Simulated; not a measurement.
# Zn6Ge3La2, PBE: a self-consistent calculation at fixed positions

Program: an electronic-structure code (development build), plane waves with its own PAW datasets. The cell matches entry 1533546 of the Crystallography Open Database, at 1.033 times its volume per atom.

## Input

Lengths are in Å, energies in eV and positions fractional. Keys for the starting density, mixing and convergence are left out.

```yaml
crystal:
  lattice:
    - [7.792766, 0.0, 0.0]
    - [-3.896383, 6.748736, 0.0]
    - [0.0, 0.0, 4.194798]
  atoms:
    - { symbol: Zn, position: [0.188, 0.0, 0.0] }
    - { symbol: Zn, position: [0.812, 0.812, 0.0] }
    - { symbol: Zn, position: [0.0, 0.188, 0.0] }
    - { symbol: Ge, position: [0.3775, 0.0, 0.5] }
    - { symbol: Ge, position: [0.6225, 0.6225, 0.5] }
    - { symbol: Ge, position: [0.0, 0.3775, 0.5] }
    - { symbol: La, position: [0.3333, 0.6667, 0.0] }
    - { symbol: La, position: [0.6667, 0.3333, 0.0] }
    - { symbol: Zn, position: [0.7089, 0.0, 0.5] }
    - { symbol: Zn, position: [0.2911, 0.2911, 0.5] }
    - { symbol: Zn, position: [0.0, 0.7089, 0.5] }
kpoints:
  mp_grid: { grid: [3, 3, 4], shift: [0.0, 0.0, 0.5] }
magnetization:
  spin_polarized: false
scf:
  occupations: { method: fermi_dirac }
  lower_state_search: "off"
hamiltonian:
  pseudopotentials: { kind: paw }
  xc: pbe
basis:
  ecutwfc: 420
```

## Result

- Free energy: -45304.3312 eV per cell, -4118.5756 eV per atom (its zero depends on the PAW datasets)
- Energy extrapolated to zero smearing: -45304.2881 eV per cell
- Valence electrons: 136
- k-points at the start of the run: 8
- Spin: not polarised

Electrons near each atom are the smooth valence density's integral over a sphere (radii in Å: Zn 1.40, Ge 1.40, La 1.40). The spheres may overlap, only waves up to 11 Å⁻¹ are summed, and the values aren't ionic charges.

| Atom | Electrons |
|---|---|
| Zn 1 | 11.38 |
| Zn 2 | 11.38 |
| Zn 3 | 11.38 |
| Ge 4 | 13.12 |
| Ge 5 | 13.12 |
| Ge 6 | 13.12 |
| La 7 | 8.19 |
| La 8 | 8.19 |
| Zn 9 | 11.19 |
| Zn 10 | 11.19 |
| Zn 11 | 11.19 |

Long-wave Fourier components of the smooth valence density, as its integral over the cell times exp(-iG·r), in electrons:

| h k l | d, Å | Re | Im |
|---|---|---|---|
| 0 1 0 | 6.749 | 10.5 | 0.00 |
| 1 0 0 | 6.749 | 10.5 | 0.00 |
| 1 -1 0 | 6.749 | 10.5 | 0.00 |
| 0 0 1 | 4.195 | -21.6 | 0.00 |
| 1 1 0 | 3.896 | -16.7 | -14.2 |
| 1 -2 0 | 3.896 | -16.7 | -14.2 |
| 2 -1 0 | 3.896 | -16.7 | 14.2 |
| 0 1 1 | 3.563 | 11.2 | 0.00 |
| 0 1 -1 | 3.563 | 11.2 | 0.00 |
| 1 0 1 | 3.563 | 11.2 | 0.00 |
| 1 0 -1 | 3.563 | 11.2 | 0.00 |
| 1 -1 1 | 3.563 | 11.2 | 0.00 |
| 1 -1 -1 | 3.563 | 11.2 | 0.00 |
| 0 2 0 | 3.374 | -4.20 | 0.00 |

This state isn't known to be the ground state.
